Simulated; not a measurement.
# Ni5Y, a composed functional: a self-consistent calculation at fixed positions

Program: an electronic-structure code (development build), plane waves with its own PAW datasets. The cell is strained, with displaced atoms. It was generated, and needn't be a real material.

## Input

Lengths are in Å, energies in eV and positions fractional. Keys for the starting density, mixing and convergence are left out.

```yaml
crystal:
  lattice:
    - [2.447785, 4.188505, -0.007414]
    - [-2.401396, 4.161722, -0.002423]
    - [-0.004055, -0.004614, 3.918029]
  atoms:
    - { symbol: Ni, position: [0.327726, 0.31656, 0.991311] }
    - { symbol: Ni, position: [0.651798, 0.6853, 0.016748] }
    - { symbol: "Y", position: [0.994024, 0.963346, 0.004727] }
    - { symbol: Ni, position: [0.504848, 0.518377, 0.472513] }
    - { symbol: Ni, position: [0.484827, 0.007235, 0.494724] }
    - { symbol: Ni, position: [0.016056, 0.468277, 0.524657] }
kpoints:
  mp_grid: { grid: [3, 3, 3], shift: [0, 0, 0] }
magnetization:
  spin_polarized: false
scf:
  occupations: { method: gaussian, width: 0.2399 }
hamiltonian:
  pseudopotentials: { kind: paw }
  xc:
    exchange: pbe
    correlation: pbe
    exx: [{ coeff: 0.239, omega: 0.717 }, { coeff: 0.039 }]
basis:
  ecutwfc: 420
```

## Result

The hybrid ran on the mesh above. Its free energy and density were then corrected to a 4×4×5 mesh, by adding the change that a PBE run showed between the two meshes.

- Free energy: -33041.4788 eV per cell, -5506.9131 eV per atom (its zero depends on the PAW datasets)
- Valence electrons: 101
- k-points at the start of the run: 14
- Spin: not polarised

Electrons near each atom are the smooth valence density's integral over a sphere (radii in Å: Ni 1.38, Y 1.40). The spheres may overlap, only waves up to 11 Å⁻¹ are summed, and the values aren't ionic charges.

| Atom | Electrons |
|---|---|
| Ni 1 | 18.05 |
| Ni 2 | 18.07 |
| Y 3 | 8.98 |
| Ni 4 | 18.02 |
| Ni 5 | 18.11 |
| Ni 6 | 18.03 |

Long-wave Fourier components of the smooth valence density, as its integral over the cell times exp(-iG·r), in electrons:

| h k l | d, Å | Re | Im |
|---|---|---|---|
| 1 0 0 | 4.213 | -24.6 | -3.35 |
| 1 1 0 | 4.175 | -26.3 | -3.67 |
| 0 1 0 | 4.173 | -20.5 | -0.26 |
| 0 0 1 | 3.918 | -7.99 | -1.74 |
| 1 0 -1 | 2.873 | 2.28 | -3.68 |
| 1 0 1 | 2.865 | 6.35 | 6.56 |
| 1 1 -1 | 2.860 | 4.96 | 8.10 |
| 0 1 1 | 2.857 | 9.46 | 2.78 |
| 0 1 -1 | 2.856 | 4.16 | 2.91 |
| 1 1 1 | 2.854 | 1.16 | 0.60 |
| 2 1 0 | 2.425 | 15.6 | 8.05 |
| 1 -1 0 | 2.425 | 16.2 | 3.86 |
| 1 2 0 | 2.402 | 14.8 | 9.65 |
| 2 0 0 | 2.107 | 25.7 | -1.83 |

This state isn't known to be the ground state.
